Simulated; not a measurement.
# Ba7Ag8Bi8, r2SCAN: a self-consistent calculation at fixed positions

Program: an electronic-structure code (development build), plane waves with its own PAW datasets. The cell is a crystal's, with a point defect. It was generated, and needn't be a real material.

## Input

Lengths are in Å, energies in eV and positions fractional. Keys for the starting density, mixing and convergence are left out.

```yaml
crystal:
  lattice:
    - [7.487887, 4.430369, 0.029027]
    - [-4.907374, 8.714294, -0.091363]
    - [0.068968, -0.057572, 9.235165]
  atoms:
    - { symbol: Ba, position: [0.990548, 0.005286, 0.004871] }
    - { symbol: Ba, position: [0.517023, 0.255951, 0.000437] }
    - { symbol: Ba, position: [0.516439, 0.746953, 0.992806] }
    - { symbol: Ba, position: [0.99897, 0.997696, 0.501509] }
    - { symbol: Ba, position: [0.998515, 0.510603, 0.494064] }
    - { symbol: Ba, position: [0.489489, 0.2412, 0.51383] }
    - { symbol: Ba, position: [0.498084, 0.747817, 0.499113] }
    - { symbol: Ag, position: [0.165855, 0.254813, 0.254794] }
    - { symbol: Ag, position: [0.16257, 0.756307, 0.246681] }
    - { symbol: Ag, position: [0.663239, 0.002279, 0.239816] }
    - { symbol: Ag, position: [0.663853, 0.498697, 0.255745] }
    - { symbol: Ag, position: [0.328866, 0.9985, 0.75517] }
    - { symbol: Ag, position: [0.324343, 0.497553, 0.725968] }
    - { symbol: Ag, position: [0.837339, 0.260329, 0.756875] }
    - { symbol: Ag, position: [0.833386, 0.751524, 0.741793] }
    - { symbol: Bi, position: [0.174694, 0.251108, 0.761759] }
    - { symbol: Bi, position: [0.155672, 0.74505, 0.752135] }
    - { symbol: Bi, position: [0.671101, 0.998297, 0.750516] }
    - { symbol: Bi, position: [0.675206, 0.508605, 0.744141] }
    - { symbol: Bi, position: [0.31655, 0.999453, 0.254044] }
    - { symbol: Bi, position: [0.32756, 0.508281, 0.248393] }
    - { symbol: Bi, position: [0.82493, 0.249969, 0.270005] }
    - { symbol: Bi, position: [0.824748, 0.754875, 0.239014] }
kpoints:
  mp_grid: { grid: [2, 2, 2], shift: [0.5, 0.0, 0.0] }
magnetization:
  spin_polarized: false
scf:
  occupations: { method: cold, width: 0.2502 }
  lower_state_search: "off"
hamiltonian:
  pseudopotentials: { kind: paw }
  xc: r2scan
basis:
  ecutwfc: 500
```

## Result

- Free energy: -201885.3964 eV per cell, -8777.6259 eV per atom (its zero depends on the PAW datasets)
- Energy extrapolated to zero smearing: -201885.4850 eV per cell
- Valence electrons: 342
- k-points at the start of the run: 4
- Spin: not polarised

Electrons near each atom are the smooth valence density's integral over a sphere (radii in Å: Ba 1.40, Ag 1.40, Bi 1.40). The spheres may overlap, only waves up to 11 Å⁻¹ are summed, and the values aren't ionic charges.

| Atom | Electrons |
|---|---|
| Ba 1 | 7.33 |
| Ba 2 | 7.32 |
| Ba 3 | 7.33 |
| Ba 4 | 7.33 |
| Ba 5 | 7.33 |
| Ba 6 | 7.33 |
| Ba 7 | 7.33 |
| Ag 8 | 18.01 |
| Ag 9 | 18.05 |
| Ag 10 | 18.05 |
| Ag 11 | 18.03 |
| Ag 12 | 18.03 |
| Ag 13 | 18.03 |
| Ag 14 | 18.01 |
| Ag 15 | 18.09 |
| Bi 16 | 12.94 |
| Bi 17 | 12.94 |
| Bi 18 | 12.98 |
| Bi 19 | 12.96 |
| Bi 20 | 12.97 |
| Bi 21 | 12.93 |
| Bi 22 | 12.95 |
| Bi 23 | 12.95 |

Long-wave Fourier components of the smooth valence density, as its integral over the cell times exp(-iG·r), in electrons:

| h k l | d, Å | Re | Im |
|---|---|---|---|
| 0 1 0 | 9.998 | 7.75 | 1.64 |
| 0 0 1 | 9.234 | -10.8 | 0.47 |
| 1 0 0 | 8.698 | -5.10 | 1.25 |
| 0 1 -1 | 6.846 | 11.9 | 1.75 |
| 0 1 1 | 6.722 | 11.7 | -1.56 |
| 1 1 0 | 6.633 | 5.70 | 0.93 |
| 1 -1 0 | 6.494 | 8.57 | -1.29 |
| 1 0 1 | 6.354 | -6.62 | 4.07 |
| 1 0 -1 | 6.309 | -6.01 | 1.67 |
| 1 1 -1 | 5.405 | 5.20 | 4.42 |
| 1 1 1 | 5.370 | 4.26 | -5.30 |
| 1 -1 1 | 5.355 | 6.11 | 0.33 |
| 1 -1 -1 | 5.269 | 4.15 | 0.17 |
| 0 2 0 | 4.999 | -6.10 | 1.54 |

This state isn't known to be the ground state.
